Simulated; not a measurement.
# PdLu, a composed functional: a self-consistent calculation at fixed positions

Program: an electronic-structure code (development build), plane waves with its own PAW datasets. The cell is a known structure type with other elements put in, at an estimated volume. It was generated, and needn't be a real material.

## Input

Lengths are in Å, energies in eV and positions fractional. Keys for the starting density, mixing and convergence are left out.

```yaml
crystal:
  lattice:
    - [3.341039, 0.0, 0.0]
    - [0.0, 3.341039, 0.0]
    - [0.0, 0.0, 3.341039]
  atoms:
    - { symbol: Pd, position: [0.0, 0.0, 0.0] }
    - { symbol: Lu, position: [0.5, 0.5, 0.5] }
kpoints:
  mp_grid: { grid: [5, 5, 5], shift: [0.0, 0.0, 0.0] }
magnetization:
  spin_polarized: false
scf:
  occupations: { method: methfessel_paxton, width: 0.0112 }
  lower_state_search: "off"
hamiltonian:
  pseudopotentials: { kind: paw }
  xc:
    exchange: { pbe: { weight: 1.0, kappa: 1.296, mu: 0.1767 } }
    correlation: { pbe: { weight: 1.0, beta: 0.0453 } }
basis:
  ecutwfc: 420
```

## Result

- Free energy: -21648.9083 eV per cell, -10824.4541 eV per atom (its zero depends on the PAW datasets)
- Energy extrapolated to zero smearing: -21648.9082 eV per cell
- Valence electrons: 43
- k-points at the start of the run: 10
- Spin: not polarised

Electrons near each atom are the smooth valence density's integral over a sphere (radii in Å: Pd 1.40, Lu 1.40). The spheres may overlap, only waves up to 11 Å⁻¹ are summed, and the values aren't ionic charges.

| Atom | Electrons |
|---|---|
| Pd 1 | 17.47 |
| Lu 2 | 23.03 |

Long-wave Fourier components of the smooth valence density, as its integral over the cell times exp(-iG·r), in electrons:

| h k l | d, Å | Re | Im |
|---|---|---|---|
| 0 0 1 | 3.341 | -5.58 | 0.00 |
| 0 1 0 | 3.341 | -5.58 | 0.00 |
| 1 0 0 | 3.341 | -5.58 | 0.00 |
| 0 1 1 | 2.362 | 23.8 | 0.00 |
| 0 1 -1 | 2.362 | 23.8 | 0.00 |
| 1 0 1 | 2.362 | 23.8 | 0.00 |
| 1 0 -1 | 2.362 | 23.8 | 0.00 |
| 1 1 0 | 2.362 | 23.8 | 0.00 |
| 1 -1 0 | 2.362 | 23.8 | 0.00 |
| 1 1 1 | 1.929 | -5.22 | 0.00 |
| 1 1 -1 | 1.929 | -5.22 | 0.00 |
| 1 -1 1 | 1.929 | -5.22 | 0.00 |
| 1 -1 -1 | 1.929 | -5.22 | 0.00 |
| 0 0 2 | 1.671 | 15.4 | 0.00 |

This state isn't known to be the ground state.
